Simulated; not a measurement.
# Na4VP2, revPBE with spin-orbit coupling: a self-consistent calculation at fixed positions

Program: an electronic-structure code (development build), plane waves with its own PAW datasets. The cell is a known structure type with other elements put in, at an estimated volume. It was generated, and needn't be a real material.

## Input

Lengths are in Å, energies in eV and positions fractional. Keys for the starting density, mixing and convergence are left out.

```yaml
crystal:
  lattice:
    - [4.847088, 0.0, 0.0]
    - [-2.423544, 4.197706, 0.0]
    - [0.0, -2.798467, 8.209784]
  atoms:
    - { symbol: Na, position: [0.2075, 0.415, 0.6225] }
    - { symbol: Na, position: [0.7925, 0.585, 0.3775] }
    - { symbol: V, position: [0.0, 0.0, 0.0] }
    - { symbol: P, position: [0.0933, 0.1866, 0.2799] }
    - { symbol: P, position: [0.9067, 0.8134, 0.7201] }
    - { symbol: Na, position: [0.4019, 0.8038, 0.2057] }
    - { symbol: Na, position: [0.5981, 0.1962, 0.7943] }
kpoints:
  mp_grid: { grid: [4, 5, 3], shift: [0.5, 0.5, 0.5] }
magnetization:
  noncollinear: true
  spin_orbit: true
scf:
  occupations: { method: fermi_dirac, width: 0.0392 }
hamiltonian:
  pseudopotentials: { kind: paw_fr }
  xc: revpbe
basis:
  ecutwfc: 420
```

## Result

- Free energy: -10385.3504 eV per cell, -1483.6215 eV per atom (its zero depends on the PAW datasets)
- Energy extrapolated to zero smearing: -10385.3271 eV per cell
- Valence electrons: 59
- k-points at the start of the run: 30
- Spin: spinor wavefunctions, with every site's spin moment under 0.01 μB

Electrons near each atom are the smooth valence density's integral over a sphere (radii in Å: Na 1.40, V 1.40, P 1.39). The spheres may overlap, only waves up to 11 Å⁻¹ are summed, and the values aren't ionic charges.

| Atom | Electrons |
|---|---|
| Na 1 | 8.32 |
| Na 2 | 8.32 |
| V 3 | 11.95 |
| P 4 | 4.55 |
| P 5 | 4.55 |
| Na 6 | 8.34 |
| Na 7 | 8.34 |

Long-wave Fourier components of the smooth valence density, as its integral over the cell times exp(-iG·r), in electrons:

| h k l | d, Å | Re | Im |
|---|---|---|---|
| 0 0 1 | 8.210 | 2.96 | 0.00 |
| 0 1 -1 | 4.138 | 7.00 | 0.00 |
| 1 0 0 | 4.138 | 7.01 | 0.00 |
| 1 -1 0 | 4.138 | 7.01 | 0.00 |
| 0 0 2 | 4.105 | -8.00 | 0.00 |
| 0 1 0 | 3.973 | 4.24 | 0.00 |
| 1 0 -1 | 3.973 | 4.25 | 0.00 |
| 1 -1 1 | 3.973 | 4.24 | 0.00 |
| 0 1 -2 | 3.468 | 1.40 | 0.00 |
| 1 0 1 | 3.468 | 1.41 | 0.00 |
| 1 -1 -1 | 3.468 | 1.40 | 0.00 |
| 0 1 1 | 3.195 | 31.4 | 0.00 |
| 1 0 -2 | 3.195 | 31.4 | 0.00 |
| 1 -1 2 | 3.195 | 31.4 | 0.00 |

A later search on this cell and these settings reached a state 116 meV per atom lower, so the state above isn't the ground state.
